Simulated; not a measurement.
# F6SAg2K, LDA with spin-orbit coupling: a self-consistent calculation at fixed positions

Program: an electronic-structure code (development build), plane waves with its own PAW datasets. The cell is a known structure type with other elements put in, at an estimated volume. It was generated, and needn't be a real material.

## Input

Lengths are in Å, energies in eV and positions fractional. Keys for the starting density, mixing and convergence are left out.

```yaml
crystal:
  lattice:
    - [0.0, 4.062504, 4.062504]
    - [4.062504, 0.0, 4.062504]
    - [4.062504, 4.062504, 0.0]
  atoms:
    - { symbol: F, position: [0.7807, 0.2193, 0.2193] }
    - { symbol: F, position: [0.2193, 0.7807, 0.2193] }
    - { symbol: F, position: [0.2193, 0.7807, 0.7807] }
    - { symbol: F, position: [0.7807, 0.2193, 0.7807] }
    - { symbol: F, position: [0.2193, 0.2193, 0.7807] }
    - { symbol: F, position: [0.7807, 0.7807, 0.2193] }
    - { symbol: S, position: [0.0, 0.0, 0.0] }
    - { symbol: Ag, position: [0.25, 0.25, 0.25] }
    - { symbol: Ag, position: [0.75, 0.75, 0.75] }
    - { symbol: K, position: [0.5, 0.5, 0.5] }
kpoints:
  mp_grid: { grid: [4, 4, 4], shift: [0.0, 0.0, 0.0] }
magnetization:
  noncollinear: true
  spin_orbit: true
scf:
  occupations: { method: gaussian, width: 0.0534 }
hamiltonian:
  pseudopotentials: { kind: paw_fr }
  xc: lda
basis:
  ecutwfc: 420
```

## Result

- Free energy: -22043.0507 eV per cell, -2204.3051 eV per atom (its zero depends on the PAW datasets)
- Energy extrapolated to zero smearing: -22043.0465 eV per cell
- Valence electrons: 95
- k-points at the start of the run: 8
- Spin: spinor wavefunctions, with every site's spin moment under 0.01 μB

Electrons near each atom are the smooth valence density's integral over a sphere (radii in Å: F 0.96, S 1.32, Ag 1.40, K 1.40). The spheres may overlap, only waves up to 11 Å⁻¹ are summed, and the values aren't ionic charges.

| Atom | Electrons |
|---|---|
| F 1 | 6.72 |
| F 2 | 6.72 |
| F 3 | 6.72 |
| F 4 | 6.72 |
| F 5 | 6.72 |
| F 6 | 6.72 |
| S 7 | 6.70 |
| Ag 8 | 17.77 |
| Ag 9 | 17.77 |
| K 10 | 8.18 |

Long-wave Fourier components of the smooth valence density, as its integral over the cell times exp(-iG·r), in electrons:

| h k l | d, Å | Re | Im |
|---|---|---|---|
| 0 0 1 | 4.691 | 4.25 | 0.00 |
| 0 1 0 | 4.691 | 4.25 | 0.00 |
| 1 0 0 | 4.691 | 4.25 | 0.00 |
| 1 1 1 | 4.691 | 4.25 | 0.00 |
| 0 1 1 | 4.062 | -7.16 | 0.00 |
| 1 0 1 | 4.062 | -7.16 | 0.00 |
| 1 1 0 | 4.062 | -7.16 | 0.00 |
| 1 2 1 | 2.873 | 22.4 | 0.00 |
| 2 1 1 | 2.873 | 22.4 | 0.00 |
| 0 1 -1 | 2.873 | 22.4 | 0.00 |
| 1 0 -1 | 2.873 | 22.4 | 0.00 |
| 1 1 2 | 2.873 | 22.4 | 0.00 |
| 1 -1 0 | 2.873 | 22.4 | 0.00 |
| 0 1 2 | 2.450 | -4.14 | 0.00 |

This state isn't known to be the ground state.
